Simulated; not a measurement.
# P2Ca6H4, a composed functional: a self-consistent calculation at fixed positions

Program: an electronic-structure code (development build), plane waves with its own PAW datasets. The cell is a known structure type with other elements put in, at an estimated volume. It was generated, and needn't be a real material.

## Input

Lengths are in Å, energies in eV and positions fractional. Keys for the starting density, mixing and convergence are left out.

```yaml
crystal:
  lattice:
    - [4.348964, 5.57772, 0.0]
    - [4.348964, -5.57772, 0.0]
    - [0.0, 0.0, -5.121044]
  atoms:
    - { symbol: P, position: [0.69299, 0.30701, 0.75] }
    - { symbol: P, position: [0.30701, 0.69299, 0.25] }
    - { symbol: Ca, position: [0.1105, 0.8895, 0.75] }
    - { symbol: Ca, position: [0.8895, 0.1105, 0.25] }
    - { symbol: Ca, position: [0.59063, 0.81357, 0.75] }
    - { symbol: Ca, position: [0.40937, 0.18643, 0.25] }
    - { symbol: Ca, position: [0.81357, 0.59063, 0.25] }
    - { symbol: Ca, position: [0.18643, 0.40937, 0.75] }
    - { symbol: H, position: [0.149, 0.149, 0.0] }
    - { symbol: H, position: [0.851, 0.851, 0.5] }
    - { symbol: H, position: [0.851, 0.851, 0.0] }
    - { symbol: H, position: [0.149, 0.149, 0.5] }
kpoints:
  mp_grid: { grid: [3, 3, 4], shift: [0.0, 0.0, 0.0] }
magnetization:
  spin_polarized: false
scf:
  occupations: { method: tetrahedron }
  lower_state_search: "off"
hamiltonian:
  pseudopotentials: { kind: paw }
  xc: { exchange: { pbe: 0.26, b88: 0.74 }, correlation: lyp }
basis:
  ecutwfc: 420
```

## Result

- Free energy: -12517.7101 eV per cell, -1043.1425 eV per atom (its zero depends on the PAW datasets)
- Valence electrons: 74
- k-points at the start of the run: 12
- Spin: not polarised

Electrons near each atom are the smooth valence density's integral over a sphere (radii in Å: P 1.39, Ca 1.40, H 0.66). The spheres may overlap, only waves up to 11 Å⁻¹ are summed, and the values aren't ionic charges.

| Atom | Electrons |
|---|---|
| P 1 | 4.23 |
| P 2 | 4.23 |
| Ca 3 | 8.52 |
| Ca 4 | 8.52 |
| Ca 5 | 8.45 |
| Ca 6 | 8.45 |
| Ca 7 | 8.45 |
| Ca 8 | 8.45 |
| H 9 | 0.72 |
| H 10 | 0.72 |
| H 11 | 0.72 |
| H 12 | 0.72 |

Long-wave Fourier components of the smooth valence density, as its integral over the cell times exp(-iG·r), in electrons:

| h k l | d, Å | Re | Im |
|---|---|---|---|
| 0 1 0 | 6.859 | 4.81 | 0.00 |
| 1 0 0 | 6.859 | 4.81 | 0.00 |
| 1 -1 0 | 5.578 | 6.35 | 0.00 |
| 1 1 0 | 4.349 | -3.93 | 0.00 |
| 0 1 1 | 4.104 | -8.44 | 0.00 |
| 0 1 -1 | 4.104 | 8.44 | 0.00 |
| 1 0 1 | 4.104 | 8.44 | 0.00 |
| 1 0 -1 | 4.104 | -8.44 | 0.00 |
| 1 -1 1 | 3.772 | -9.37 | 0.00 |
| 1 -1 -1 | 3.772 | 9.37 | 0.00 |
| 0 2 0 | 3.430 | -5.88 | 0.00 |
| 2 0 0 | 3.430 | -5.88 | 0.00 |
| 1 -2 0 | 3.419 | 4.03 | 0.00 |
| 2 -1 0 | 3.419 | 4.03 | 0.00 |

This state isn't known to be the ground state.
